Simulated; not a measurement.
# Nb2Cr2F12W, r2SCAN: a self-consistent calculation at fixed positions

Program: an electronic-structure code (development build), plane waves with its own PAW datasets. The cell is a crystal's, with a point defect. It was generated, and needn't be a real material.

## Input

Lengths are in Å, energies in eV and positions fractional. Keys for the starting density, mixing and convergence are left out.

```yaml
crystal:
  lattice:
    - [-2.973931, 2.846508, 4.331546]
    - [5.863382, 0.016181, -0.065975]
    - [3.006294, 8.934895, -4.569465]
  atoms:
    - { symbol: Nb, position: [0.964454, 0.00503, 0.009259], spin: 1.0 }
    - { symbol: Nb, position: [0.501768, 0.983997, 0.501808], spin: 1.0 }
    - { symbol: Cr, position: [0.24747, 0.509031, 0.252602], spin: 3.0 }
    - { symbol: Cr, position: [0.762115, 0.521748, 0.751208], spin: 3.0 }
    - { symbol: F, position: [0.096183, 0.219464, 0.138395] }
    - { symbol: F, position: [0.619379, 0.263836, 0.63829] }
    - { symbol: F, position: [0.122441, 0.728582, 0.110086] }
    - { symbol: F, position: [0.614701, 0.713634, 0.590179] }
    - { symbol: F, position: [0.372316, 0.751327, 0.38683] }
    - { symbol: F, position: [0.886817, 0.753631, 0.884561] }
    - { symbol: F, position: [0.387501, 0.26107, 0.377099] }
    - { symbol: F, position: [0.859098, 0.182011, 0.87639] }
    - { symbol: F, position: [0.319222, 0.230296, 0.891359] }
    - { symbol: F, position: [0.820687, 0.210942, 0.380958] }
    - { symbol: F, position: [0.188139, 0.812051, 0.604998] }
    - { symbol: F, position: [0.680941, 0.77535, 0.109005] }
    - { symbol: W, position: [0.94509, 0.698711, 0.413698], spin: 1.0 }
kpoints:
  mp_grid: { grid: [4, 4, 2], shift: [0.0, 0.5, 0.0] }
magnetization:
  spin_polarized: true
scf:
  occupations: { method: methfessel_paxton, width: 0.2069 }
hamiltonian:
  pseudopotentials: { kind: paw }
  xc: r2scan
basis:
  ecutwfc: 500
```

## Result

- Free energy: -36008.8722 eV per cell, -2118.1690 eV per atom (its zero depends on the PAW datasets)
- Energy extrapolated to zero smearing: -36008.8792 eV per cell
- Valence electrons: 152
- k-points at the start of the run: 16
- Spin: collinear
- Total spin moment of the cell: about 16.0 μB

Electrons near each atom are the smooth valence density's integral over a sphere (radii in Å: Nb 1.40, Cr 1.40, F 0.96, W 1.40). The spheres may overlap, only waves up to 11 Å⁻¹ are summed, and the values aren't ionic charges. The spin moments are the program's own, from other spheres that don't overlap.

| Atom | Electrons | Spin moment, μB |
|---|---|---|
| Nb 1 | 12.60 | 0.29 |
| Nb 2 | 11.95 | 0.56 |
| Cr 3 | 12.91 | 3.30 |
| Cr 4 | 12.87 | 3.29 |
| F 5 | 6.77 | 0.04 |
| F 6 | 6.73 | 0.06 |
| F 7 | 6.72 | 0.02 |
| F 8 | 6.76 | 0.04 |
| F 9 | 6.81 | 0.11 |
| F 10 | 6.75 | 0.01 |
| F 11 | 6.74 | 0.06 |
| F 12 | 6.85 | 0.03 |
| F 13 | 6.72 | 0.00 |
| F 14 | 6.77 | 0.07 |
| F 15 | 6.82 | 0.07 |
| F 16 | 6.91 | 0.00 |
| W 17 | 12.07 | 2.82 |

Long-wave Fourier components of the smooth valence density, as its integral over the cell times exp(-iG·r), in electrons:

| h k l | d, Å | Re | Im |
|---|---|---|---|
| 0 0 1 | 9.945 | -11.7 | -8.34 |
| 1 0 0 | 5.125 | 10.8 | 6.52 |
| 1 -1 0 | 5.019 | 3.26 | -7.85 |
| 0 1 1 | 4.981 | 10.2 | -7.69 |
| 0 0 2 | 4.973 | 9.33 | 9.85 |
| 1 -1 -1 | 4.915 | 3.54 | 9.46 |
| 0 1 0 | 4.813 | -0.84 | 13.0 |
| 1 0 1 | 4.787 | -0.02 | -5.99 |
| 1 0 -1 | 4.354 | 57.2 | 6.55 |
| 0 1 2 | 4.164 | 51.9 | 9.37 |
| 1 -1 1 | 4.144 | 58.5 | 12.0 |
| 1 -1 -2 | 3.974 | -3.63 | -1.31 |
| 0 1 -1 | 3.885 | 0.60 | -10.8 |
| 1 0 2 | 3.796 | -1.53 | 9.06 |

This state isn't known to be the ground state.
